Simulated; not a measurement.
# YRu2Si2, PBE: a self-consistent calculation at fixed positions

Program: an electronic-structure code (development build), plane waves with its own PAW datasets. The cell is a known structure type with other elements put in, at an estimated volume. It was generated, and needn't be a real material.

## Input

Lengths are in Å, energies in eV and positions fractional. Keys for the starting density, mixing and convergence are left out.

```yaml
crystal:
  lattice:
    - [0.0, 4.113774, 0.0]
    - [4.113774, 0.0, 0.0]
    - [2.056887, 2.056887, -4.789018]
  atoms:
    - { symbol: "Y", position: [0.0, 0.0, 0.0] }
    - { symbol: Ru, position: [0.75, 0.25, 0.5] }
    - { symbol: Ru, position: [0.25, 0.75, 0.5] }
    - { symbol: Si, position: [0.371, 0.371, 0.258] }
    - { symbol: Si, position: [0.629, 0.629, 0.742] }
kpoints:
  mp_grid: { grid: [5, 5, 4], shift: [0.5, 0.5, 0.5] }
magnetization:
  spin_polarized: false
scf:
  occupations: { method: fermi_dirac }
  lower_state_search: "off"
hamiltonian:
  pseudopotentials: { kind: paw }
  xc: pbe
basis:
  ecutwfc: 420
```

## Result

- Free energy: -16882.1563 eV per cell, -3376.4313 eV per atom (its zero depends on the PAW datasets)
- Energy extrapolated to zero smearing: -16882.1140 eV per cell
- Valence electrons: 51
- k-points at the start of the run: 30
- Spin: not polarised

Electrons near each atom are the smooth valence density's integral over a sphere (radii in Å: Y 1.40, Ru 1.40, Si 1.40). The spheres may overlap, only waves up to 11 Å⁻¹ are summed, and the values aren't ionic charges.

| Atom | Electrons |
|---|---|
| Y 1 | 8.87 |
| Ru 2 | 15.55 |
| Ru 3 | 15.55 |
| Si 4 | 4.07 |
| Si 5 | 4.07 |

Long-wave Fourier components of the smooth valence density, as its integral over the cell times exp(-iG·r), in electrons:

| h k l | d, Å | Re | Im |
|---|---|---|---|
| 0 0 1 | 4.789 | -18.5 | 0.00 |
| 0 1 0 | 3.780 | 4.11 | 0.00 |
| 0 1 1 | 3.780 | 4.11 | 0.00 |
| 1 0 0 | 3.780 | 4.11 | 0.00 |
| 1 0 1 | 3.780 | 4.11 | 0.00 |
| 1 1 1 | 2.909 | -11.8 | 0.00 |
| 1 -1 0 | 2.909 | -11.8 | 0.00 |
| 0 1 2 | 2.522 | 5.08 | 0.00 |
| 0 1 -1 | 2.522 | 5.08 | 0.00 |
| 1 0 2 | 2.522 | 5.08 | 0.00 |
| 1 0 -1 | 2.522 | 5.08 | 0.00 |
| 1 1 0 | 2.486 | 19.8 | 0.00 |
| 1 1 2 | 2.486 | 19.8 | 0.00 |
| 1 -1 1 | 2.486 | 19.8 | 0.00 |

This state isn't known to be the ground state.
